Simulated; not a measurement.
# Ba6Sn2O2, PBE: a self-consistent calculation at fixed positions

Program: an electronic-structure code (development build), plane waves with its own PAW datasets. The cell is disordered. It was generated, and needn't be a real material.

## Input

Lengths are in Å, energies in eV and positions fractional. Keys for the starting density, mixing and convergence are left out.

```yaml
crystal:
  lattice:
    - [7.21569, -1.101601, 0.239251]
    - [0.085811, 6.583779, 0.733788]
    - [0.731357, 1.300684, 6.927281]
  atoms:
    - { symbol: Ba, position: [0.969773, 0.566212, 0.662781] }
    - { symbol: Ba, position: [0.065264, 0.777966, 0.116989] }
    - { symbol: Ba, position: [0.12276, 0.229226, 0.301506] }
    - { symbol: Ba, position: [0.447842, 0.555207, 0.748226] }
    - { symbol: Ba, position: [0.774281, 0.009106, 0.760379] }
    - { symbol: Ba, position: [0.658427, 0.969605, 0.287962] }
    - { symbol: Sn, position: [0.613576, 0.55809, 0.143441] }
    - { symbol: Sn, position: [0.28123, 0.105423, 0.709833] }
    - { symbol: O, position: [0.47483, 0.258969, 0.404767] }
    - { symbol: O, position: [0.376077, 0.140251, 0.017423] }
kpoints:
  mp_grid: { grid: [3, 3, 3], shift: [0.0, 0.0, 0.0] }
magnetization:
  spin_polarized: false
scf:
  occupations: { method: gaussian, width: 0.1975 }
  lower_state_search: "off"
hamiltonian:
  pseudopotentials: { kind: paw }
  xc: pbe
basis:
  ecutwfc: 420
```

## Result

- Free energy: -48879.5911 eV per cell, -4887.9591 eV per atom (its zero depends on the PAW datasets)
- Energy extrapolated to zero smearing: -48879.4900 eV per cell
- Valence electrons: 100
- k-points at the start of the run: 14
- Spin: not polarised

Electrons near each atom are the smooth valence density's integral over a sphere (radii in Å: Ba 1.40, Sn 1.40, O 0.95). The spheres may overlap, only waves up to 11 Å⁻¹ are summed, and the values aren't ionic charges.

| Atom | Electrons |
|---|---|
| Ba 1 | 7.44 |
| Ba 2 | 7.47 |
| Ba 3 | 7.44 |
| Ba 4 | 7.46 |
| Ba 5 | 7.47 |
| Ba 6 | 7.45 |
| Sn 7 | 12.26 |
| Sn 8 | 12.24 |
| O 9 | 5.51 |
| O 10 | 5.46 |

Long-wave Fourier components of the smooth valence density, as the integral over the cell of the density times exp(-iG·r), in electrons:

| h k l | d, Å | Re | Im |
|---|---|---|---|
| 1 0 0 | 7.152 | -11.6 | -4.27 |
| 0 0 1 | 6.697 | 3.54 | 0.37 |
| 0 1 0 | 6.241 | 4.76 | -6.64 |
| 0 1 1 | 5.496 | -0.90 | 14.1 |
| 1 0 1 | 5.312 | 5.94 | 5.70 |
| 1 -1 0 | 5.166 | 19.2 | -14.3 |
| 1 0 -1 | 4.553 | -12.9 | -1.43 |
| 1 -1 -1 | 4.415 | 3.97 | -1.22 |
| 1 1 0 | 4.345 | -11.8 | 0.56 |
| 1 1 1 | 4.303 | 6.19 | -7.92 |
| 0 1 -1 | 3.989 | -3.95 | 3.15 |
| 1 -1 1 | 3.828 | 5.44 | -8.45 |
| 2 0 0 | 3.576 | 2.21 | -5.28 |
| 0 1 2 | 3.428 | 8.11 | 9.01 |

This state isn't known to be the ground state.
